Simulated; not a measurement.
# V4H4, PBEsol: a self-consistent calculation at fixed positions

Program: an electronic-structure code (development build), plane waves with its own PAW datasets. The cell is a known structure type with other elements put in, at an estimated volume. It was generated, and needn't be a real material.

## Input

Lengths are in Å, energies in eV and positions fractional. Keys for the starting density, mixing and convergence are left out.

```yaml
crystal:
  lattice:
    - [0.0, 4.956812, 0.0]
    - [-1.430909, 2.478406, 4.564268]
    - [1.430909, 2.478406, 4.564268]
  atoms:
    - { symbol: V, position: [0.333335, 5.0e-06, 0.999995], spin: 2, spin_axis: [0.26561, 0.46005, 0.84723] }
    - { symbol: V, position: [0.833335, 0.500005, 0.499995], spin: -2, spin_axis: [0.26561, 0.46005, 0.84723] }
    - { symbol: V, position: [0.416665, 0.250005, 0.249995], spin: 2, spin_axis: [0.26561, 0.46005, 0.84723] }
    - { symbol: V, position: [0.916665, 0.750005, 0.749995], spin: -2, spin_axis: [0.26561, 0.46005, 0.84723] }
    - { symbol: H, position: [0.140835, 0.192505, 0.192495] }
    - { symbol: H, position: [0.640835, 0.692505, 0.692495] }
    - { symbol: H, position: [0.224165, 0.442505, 0.442495] }
    - { symbol: H, position: [0.724165, 0.942505, 0.942495] }
kpoints:
  mp_grid: { grid: [4, 7, 7], shift: [0.0, 0.5, 0.5] }
magnetization:
  noncollinear: true
  spin_orbit: false
scf:
  occupations: { method: fermi_dirac, width: 0.0534 }
hamiltonian:
  pseudopotentials: { kind: paw }
  xc: pbesol
basis:
  ecutwfc: 420
```

## Result

- Free energy: -11604.0269 eV per cell, -1450.5034 eV per atom (its zero depends on the PAW datasets)
- Energy extrapolated to zero smearing: -11603.9898 eV per cell
- Valence electrons: 56
- k-points at the start of the run: 60
- Spin: spinor wavefunctions, with every site's spin moment under 0.01 μB

Electrons near each atom are the smooth valence density's integral over a sphere (radii in Å: V 1.40, H 0.66). The spheres may overlap, only waves up to 11 Å⁻¹ are summed, and the values aren't ionic charges.

| Atom | Electrons |
|---|---|
| V 1 | 12.60 |
| V 2 | 12.60 |
| V 3 | 12.60 |
| V 4 | 12.60 |
| H 5 | 0.82 |
| H 6 | 0.82 |
| H 7 | 0.82 |
| H 8 | 0.82 |

Long-wave Fourier components of the smooth valence density, as its integral over the cell times exp(-iG·r), in electrons:

| h k l | d, Å | Re | Im |
|---|---|---|---|
| 1 0 1 | 2.478 | -15.3 | 0.00 |
| 1 1 0 | 2.478 | -15.3 | 0.00 |
| 2 1 1 | 2.478 | -15.3 | 0.00 |
| 0 2 2 | 2.282 | 26.3 | 1.97 |
| 1 0 -1 | 2.178 | 1.09 | -20.3 |
| 1 1 2 | 2.178 | -1.09 | -20.3 |
| 1 2 1 | 2.178 | -1.09 | -20.3 |
| 1 -1 0 | 2.178 | 1.09 | -20.3 |
| 2 2 2 | 2.178 | 1.09 | 20.3 |
| 2 0 0 | 2.178 | -1.09 | 20.3 |
| 1 2 3 | 1.679 | -9.13 | -0.64 |
| 1 -1 -2 | 1.679 | -9.13 | 0.64 |
| 1 3 2 | 1.679 | -9.13 | -0.64 |
| 1 -2 -1 | 1.679 | -9.13 | 0.64 |

This state isn't known to be the ground state.
